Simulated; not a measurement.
# As4BrO6K, a composed functional: a self-consistent calculation at fixed positions

Program: an electronic-structure code (development build), plane waves with its own PAW datasets. The cell is a known structure type with other elements put in, at an estimated volume, with no exact symmetry. It was generated, and needn't be a real material.

## Input

Lengths are in Å, energies in eV and positions fractional. Keys for the starting density, mixing and convergence are left out.

```yaml
crystal:
  lattice:
    - [2.68188667, 4.56765323, -0.00901738]
    - [-2.64944008, 4.54891984, -0.02009672]
    - [0.01889308, -0.02866498, 9.22712103]
  atoms:
    - { symbol: As, position: [0.335867, 0.33039, 0.210712] }
    - { symbol: As, position: [0.682146, 0.666554, 0.202746] }
    - { symbol: As, position: [0.353638, 0.335425, 0.791387] }
    - { symbol: As, position: [0.664984, 0.671458, 0.792104] }
    - { symbol: Br, position: [0.006731, 0.989556, 0.000768] }
    - { symbol: O, position: [0.50641, 0.500258, 0.320863] }
    - { symbol: O, position: [0.495847, 0.002064, 0.321291] }
    - { symbol: O, position: [0.990494, 0.507885, 0.317285] }
    - { symbol: O, position: [0.017141, 0.485617, 0.680598] }
    - { symbol: O, position: [0.502309, 0.993097, 0.69285] }
    - { symbol: O, position: [0.483835, 0.514189, 0.682485] }
    - { symbol: K, position: [0.994932, 0.012328, 0.494077] }
kpoints:
  mp_grid: { grid: [4, 4, 2], shift: [0.0, 0.0, 0.0] }
magnetization:
  spin_polarized: false
scf:
  occupations: { method: gaussian, width: 0.0773 }
  lower_state_search: "off"
hamiltonian:
  pseudopotentials: { kind: paw }
  xc:
    exchange: { pbe: { weight: 1.0, kappa: 1.23, mu: 0.2289 } }
    correlation: lda
basis:
  ecutwfc: 420
```

## Result

- Free energy: -27469.8063 eV per cell, -2289.1505 eV per atom (its zero depends on the PAW datasets)
- Energy extrapolated to zero smearing: -27469.8063 eV per cell
- Valence electrons: 112
- k-points at the start of the run: 20
- Spin: not polarised

Electrons near each atom are the smooth valence density's integral over a sphere (radii in Å: As 1.40, Br 1.40, O 0.95, K 1.40). The spheres may overlap, only waves up to 11 Å⁻¹ are summed, and the values aren't ionic charges.

| Atom | Electrons |
|---|---|
| As 1 | 14.76 |
| As 2 | 14.74 |
| As 3 | 15.09 |
| As 4 | 14.90 |
| Br 5 | 6.11 |
| O 6 | 5.73 |
| O 7 | 5.75 |
| O 8 | 5.79 |
| O 9 | 5.72 |
| O 10 | 5.86 |
| O 11 | 5.84 |
| K 12 | 7.78 |

Long-wave Fourier components of the smooth valence density, as its integral over the cell times exp(-iG·r), in electrons:

| h k l | d, Å | Re | Im |
|---|---|---|---|
| 0 0 1 | 9.227 | -1.30 | -0.04 |
| 1 0 0 | 4.616 | -23.9 | 0.76 |
| 0 0 2 | 4.614 | -51.0 | 0.82 |
| 0 1 0 | 4.588 | -23.0 | 0.37 |
| 1 1 0 | 4.558 | -23.0 | 0.95 |
| 1 0 1 | 4.129 | -3.06 | -1.82 |
| 1 0 -1 | 4.128 | -5.07 | 3.35 |
| 0 1 -1 | 4.119 | -2.87 | 1.31 |
| 0 1 1 | 4.097 | -3.89 | 1.03 |
| 1 1 -1 | 4.097 | -3.58 | -1.31 |
| 1 1 1 | 4.077 | -4.43 | 2.13 |
| 0 1 -2 | 3.264 | 31.4 | -1.09 |
| 1 0 2 | 3.264 | 33.0 | -1.44 |
| 1 0 -2 | 3.263 | 33.7 | 1.23 |

This state isn't known to be the ground state.
